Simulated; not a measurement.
# RuNaH3, r2SCAN: a self-consistent calculation at fixed positions

Program: an electronic-structure code (development build), plane waves with its own PAW datasets. The cell is a known structure type with other elements put in, then strained and with its atoms displaced. It was generated, and needn't be a real material.

## Input

Lengths are in Å, energies in eV and positions fractional. Keys for the starting density, mixing and convergence are left out.

```yaml
crystal:
  lattice:
    - [3.52062, 0.008882, 0.004347]
    - [0.008882, 3.522533, 0.011118]
    - [0.004347, 0.011118, 3.51468]
  atoms:
    - { symbol: Ru, position: [0.986354, 0.993251, 0.013828] }
    - { symbol: Na, position: [0.468253, 0.493782, 0.481835] }
    - { symbol: H, position: [0.489443, 0.992345, 0.019362] }
    - { symbol: H, position: [0.000552, 0.518104, 0.010017] }
    - { symbol: H, position: [0.00767, 0.009383, 0.480354] }
kpoints:
  mp_grid: { grid: [5, 5, 5], shift: [0.0, 0.5, 0.0] }
magnetization:
  spin_polarized: false
scf:
  occupations: { method: fermi_dirac }
  lower_state_search: "off"
hamiltonian:
  pseudopotentials: { kind: paw }
  xc: r2scan
basis:
  ecutwfc: 500
```

## Result

- Free energy: -7427.7155 eV per cell, -1485.5431 eV per atom (its zero depends on the PAW datasets)
- Energy extrapolated to zero smearing: -7427.7101 eV per cell
- Valence electrons: 28
- k-points at the start of the run: 63
- Spin: not polarised

Electrons near each atom are the smooth valence density's integral over a sphere (radii in Å: Ru 1.40, Na 1.40, H 0.66). The spheres may overlap, only waves up to 11 Å⁻¹ are summed, and the values aren't ionic charges.

| Atom | Electrons |
|---|---|
| Ru 1 | 15.40 |
| Na 2 | 8.44 |
| H 3 | 0.73 |
| H 4 | 0.74 |
| H 5 | 0.74 |

Long-wave Fourier components of the smooth valence density, as its integral over the cell times exp(-iG·r), in electrons:

| h k l | d, Å | Re | Im |
|---|---|---|---|
| 0 1 0 | 3.522 | 4.63 | 0.30 |
| 1 0 0 | 3.521 | 4.73 | -0.56 |
| 0 0 1 | 3.515 | 4.62 | -2.05 |
| 1 1 0 | 2.496 | 13.2 | 2.43 |
| 0 1 1 | 2.496 | 13.4 | 0.59 |
| 1 0 1 | 2.490 | 13.1 | 1.79 |
| 1 0 -1 | 2.484 | 13.3 | 1.94 |
| 1 -1 0 | 2.484 | 13.3 | 1.22 |
| 0 1 -1 | 2.480 | 13.3 | 0.85 |
| 1 1 1 | 2.041 | -0.43 | -1.55 |
| 1 -1 -1 | 2.031 | -0.82 | 0.44 |
| 1 1 -1 | 2.029 | -0.88 | 0.67 |
| 1 -1 1 | 2.026 | -0.60 | -1.80 |
| 0 2 0 | 1.761 | 10.3 | 0.60 |

This state isn't known to be the ground state.
